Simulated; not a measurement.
# Ce4Sb4Au4, r2SCAN: a self-consistent calculation at fixed positions

Program: an electronic-structure code (development build), plane waves with its own PAW datasets. The cell is a slab in vacuum. It was generated, and needn't be a real material.

## Input

Lengths are in Å, energies in eV and positions fractional. Keys for the starting density, mixing and convergence are left out.

```yaml
crystal:
  lattice:
    - [4.705693, 0.0, 0.0]
    - [0.027607, 16.934551, 0.0]
    - [0.0, 0.0, 20.08937462]
  atoms:
    - { symbol: Ce, position: [0.632817, 0.992885, 0.57689076] }
    - { symbol: Ce, position: [0.543289, 0.503649, 0.56799539] }
    - { symbol: Sb, position: [0.579946, 0.083587, 0.44082322] }
    - { symbol: Sb, position: [0.108279, 0.637232, 0.50971084] }
    - { symbol: Sb, position: [0.571132, 0.381803, 0.42310924] }
    - { symbol: Sb, position: [0.07724, 0.887193, 0.50468] }
    - { symbol: Au, position: [0.038635, 0.161028, 0.50469145] }
    - { symbol: Au, position: [0.612966, 0.646861, 0.43296957] }
    - { symbol: Au, position: [0.122542, 0.337334, 0.48391628] }
    - { symbol: Au, position: [0.475332, 0.831036, 0.44724661] }
    - { symbol: Ce, position: [0.626482, 0.256737, 0.56855093] }
    - { symbol: Ce, position: [0.621112, 0.727688, 0.56490659] }
kpoints:
  mp_grid: { grid: [4, 1, 1], shift: [0.0, 0.0, 0.0] }
magnetization:
  spin_polarized: false
scf:
  occupations: { method: fermi_dirac }
  lower_state_search: standard
hamiltonian:
  pseudopotentials: { kind: paw }
  xc: r2scan
efield:
  axis: 3
  dipole_correction: true
  amplitude: -0.185
basis:
  ecutwfc: 500
```

## Result

- Free energy: -105003.8340 eV per cell, -8750.3195 eV per atom (its zero depends on the PAW datasets)
- Energy extrapolated to zero smearing: -105003.1457 eV per cell
- Valence electrons: 184
- k-points at the start of the run: 3
- Spin: not polarised

Electrons near each atom are the smooth valence density's integral over a sphere (radii in Å: Ce 1.40, Sb 1.40, Au 1.40). The spheres may overlap, only waves up to 11 Å⁻¹ are summed, and the values aren't ionic charges.

| Atom | Electrons |
|---|---|
| Ce 1 | 9.25 |
| Ce 2 | 9.19 |
| Sb 3 | 12.95 |
| Sb 4 | 13.20 |
| Sb 5 | 13.01 |
| Sb 6 | 13.21 |
| Au 7 | 17.78 |
| Au 8 | 17.76 |
| Au 9 | 17.84 |
| Au 10 | 17.88 |
| Ce 11 | 9.22 |
| Ce 12 | 9.32 |

Long-wave Fourier components of the smooth valence density, as the integral over the cell of the density times exp(-iG·r), in electrons:

| h k l | d, Å | Re | Im |
|---|---|---|---|
| 0 0 1 | 20.089 | -171 | -6.39 |
| 0 1 0 | 16.935 | -0.64 | 3.48 |
| 0 1 1 | 12.948 | 1.67 | -0.28 |
| 0 1 -1 | 12.948 | -2.11 | -5.73 |
| 0 0 2 | 10.045 | 137 | 13.1 |
| 0 1 2 | 8.639 | -1.04 | -2.68 |
| 0 1 -2 | 8.639 | 5.95 | 5.73 |
| 0 2 0 | 8.467 | -21.7 | -1.96 |
| 0 2 1 | 7.803 | 24.4 | 5.25 |
| 0 2 -1 | 7.803 | 18.5 | -1.32 |
| 0 0 3 | 6.697 | -92.1 | -18.9 |
| 0 2 2 | 6.474 | -26.0 | -7.59 |
| 0 2 -2 | 6.474 | -15.1 | 3.76 |
| 0 1 3 | 6.227 | -0.66 | 4.72 |

This state isn't known to be the ground state. Spin polarisation was switched off, and a magnetic state may lie much lower.
